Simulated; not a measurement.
# Fe2O4, PBE0: a self-consistent calculation at fixed positions

Program: an electronic-structure code (development build), plane waves with its own PAW datasets. The cell is a known structure type with other elements put in, then strained and with its atoms displaced. It was generated, and needn't be a real material.

## Input

Lengths are in Å, energies in eV and positions fractional. Keys for the starting density, mixing and convergence are left out.

```yaml
crystal:
  lattice:
    - [4.10171, 0.19469, -0.039147]
    - [0.19469, 4.353147, -0.070478]
    - [-0.025832, -0.046506, 2.821236]
  atoms:
    - { symbol: Fe, position: [0.002365, 0.007765, 0.009874], spin: 4.0 }
    - { symbol: Fe, position: [0.530492, 0.519219, 0.478163], spin: -4.0 }
    - { symbol: O, position: [0.298493, 0.292145, 0.002879] }
    - { symbol: O, position: [0.219751, 0.821527, 0.526844] }
    - { symbol: O, position: [0.699882, 0.689001, 0.979541] }
    - { symbol: O, position: [0.807661, 0.219601, 0.572609] }
kpoints:
  mp_grid: { grid: [5, 4, 6], shift: [0, 0, 0] }
magnetization:
  spin_polarized: true
scf:
  occupations: { method: fermi_dirac }
hamiltonian:
  pseudopotentials: { kind: paw }
  xc: pbe0
basis:
  ecutwfc: 420
```

## Result

- Free energy: -11222.4561 eV per cell, -1870.4093 eV per atom (its zero depends on the PAW datasets)
- Energy extrapolated to zero smearing: -11222.4560 eV per cell
- Valence electrons: 56
- k-points at the start of the run: 62
- Spin: collinear
- Total spin moment of the cell: about -2.0 μB

Electrons near each atom are the smooth valence density's integral over a sphere (radii in Å: Fe 1.40, O 0.95). The spheres may overlap, only waves up to 11 Å⁻¹ are summed, and the values aren't ionic charges. The spin moments are the program's own, from other spheres that don't overlap.

| Atom | Electrons | Spin moment, μB |
|---|---|---|
| Fe 1 | 17.70 | 1.51 |
| Fe 2 | 18.06 | -2.92 |
| O 3 | 5.73 | -0.08 |
| O 4 | 5.89 | -0.03 |
| O 5 | 5.89 | -0.19 |
| O 6 | 5.95 | -0.04 |

Long-wave Fourier components of the smooth valence density, as its integral over the cell times exp(-iG·r), in electrons:

| h k l | d, Å | Re | Im |
|---|---|---|---|
| 0 1 0 | 4.337 | 0.06 | 0.28 |
| 1 0 0 | 4.088 | -0.06 | 1.93 |
| 1 1 0 | 3.121 | 23.6 | -6.64 |
| 1 -1 0 | 2.848 | 23.0 | -1.18 |
| 0 0 1 | 2.820 | 0.60 | 0.95 |
| 0 1 -1 | 2.399 | 13.8 | -2.91 |
| 1 0 -1 | 2.339 | 15.8 | -2.71 |
| 0 1 1 | 2.331 | 14.9 | -0.63 |
| 1 0 1 | 2.304 | 13.3 | -0.23 |
| 0 2 0 | 2.169 | 7.06 | -2.31 |
| 1 1 -1 | 2.130 | -11.1 | 3.06 |
| 1 1 1 | 2.057 | -10.1 | 2.97 |
| 2 0 0 | 2.044 | 6.07 | -2.61 |
| 1 -1 1 | 2.013 | 10.5 | -1.99 |

This state isn't known to be the ground state. A hybrid can settle in a wrong state on a partly filled d or f shell, so these values are doubtful.
